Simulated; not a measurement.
# Pb2I4Hg, r2SCAN: a self-consistent calculation at fixed positions

Program: an electronic-structure code (development build), plane waves with its own PAW datasets. The cell is a crystal's, with a point defect. It was generated, and needn't be a real material.

## Input

Lengths are in Å, energies in eV and positions fractional. Keys for the starting density, mixing and convergence are left out.

```yaml
crystal:
  lattice:
    - [7.249635, 4.210987, -0.000767]
    - [-2.407642, 4.195567, 0.000575]
    - [-0.000992, 0.000409, 7.158517]
  atoms:
    - { symbol: Pb, position: [0.031151, 0.959993, 0.995827] }
    - { symbol: Pb, position: [0.499026, 0.435658, 0.01006] }
    - { symbol: I, position: [0.188028, 0.523369, 0.187389] }
    - { symbol: I, position: [0.683627, 0.948827, 0.242931] }
    - { symbol: I, position: [0.369852, 0.954136, 0.818537] }
    - { symbol: I, position: [0.81003, 0.50336, 0.75831] }
    - { symbol: Hg, position: [0.477043, 0.493439, 0.46942] }
kpoints:
  mp_grid: { grid: [2, 4, 3], shift: [0.5, 0.5, 0.0] }
magnetization:
  spin_polarized: false
scf:
  occupations: { method: fermi_dirac }
  lower_state_search: "off"
hamiltonian:
  pseudopotentials: { kind: paw }
  xc: r2scan
basis:
  ecutwfc: 500
```

## Result

- Free energy: -67784.2584 eV per cell, -9683.4655 eV per atom (its zero depends on the PAW datasets)
- Energy extrapolated to zero smearing: -67784.2580 eV per cell
- Valence electrons: 116
- k-points at the start of the run: 12
- Spin: not polarised

Electrons near each atom are the smooth valence density's integral over a sphere (radii in Å: Pb 1.40, I 1.40, Hg 1.40). The spheres may overlap, only waves up to 11 Å⁻¹ are summed, and the values aren't ionic charges.

| Atom | Electrons |
|---|---|
| Pb 1 | 11.85 |
| Pb 2 | 11.93 |
| I 3 | 15.18 |
| I 4 | 15.09 |
| I 5 | 15.16 |
| I 6 | 15.07 |
| Hg 7 | 18.57 |

Long-wave Fourier components of the smooth valence density, as its integral over the cell times exp(-iG·r), in electrons:

| h k l | d, Å | Re | Im |
|---|---|---|---|
| 1 0 0 | 8.384 | -24.1 | -2.06 |
| 0 0 1 | 7.159 | 20.0 | -4.15 |
| 1 0 -1 | 5.444 | 17.8 | -9.34 |
| 1 0 1 | 5.444 | 11.1 | -6.42 |
| 0 1 0 | 4.837 | -17.1 | 8.23 |
| 1 1 0 | 4.199 | 11.5 | 5.94 |
| 2 0 0 | 4.192 | 5.74 | 3.98 |
| 1 -1 0 | 4.180 | 9.91 | -1.05 |
| 0 1 1 | 4.008 | 17.2 | 3.33 |
| 0 1 -1 | 4.008 | 13.8 | -0.03 |
| 1 1 1 | 3.622 | 39.2 | -0.73 |
| 1 1 -1 | 3.622 | -41.0 | 2.96 |
| 2 0 -1 | 3.618 | 32.9 | -8.86 |
| 2 0 1 | 3.617 | -34.9 | -2.23 |

This state isn't known to be the ground state.
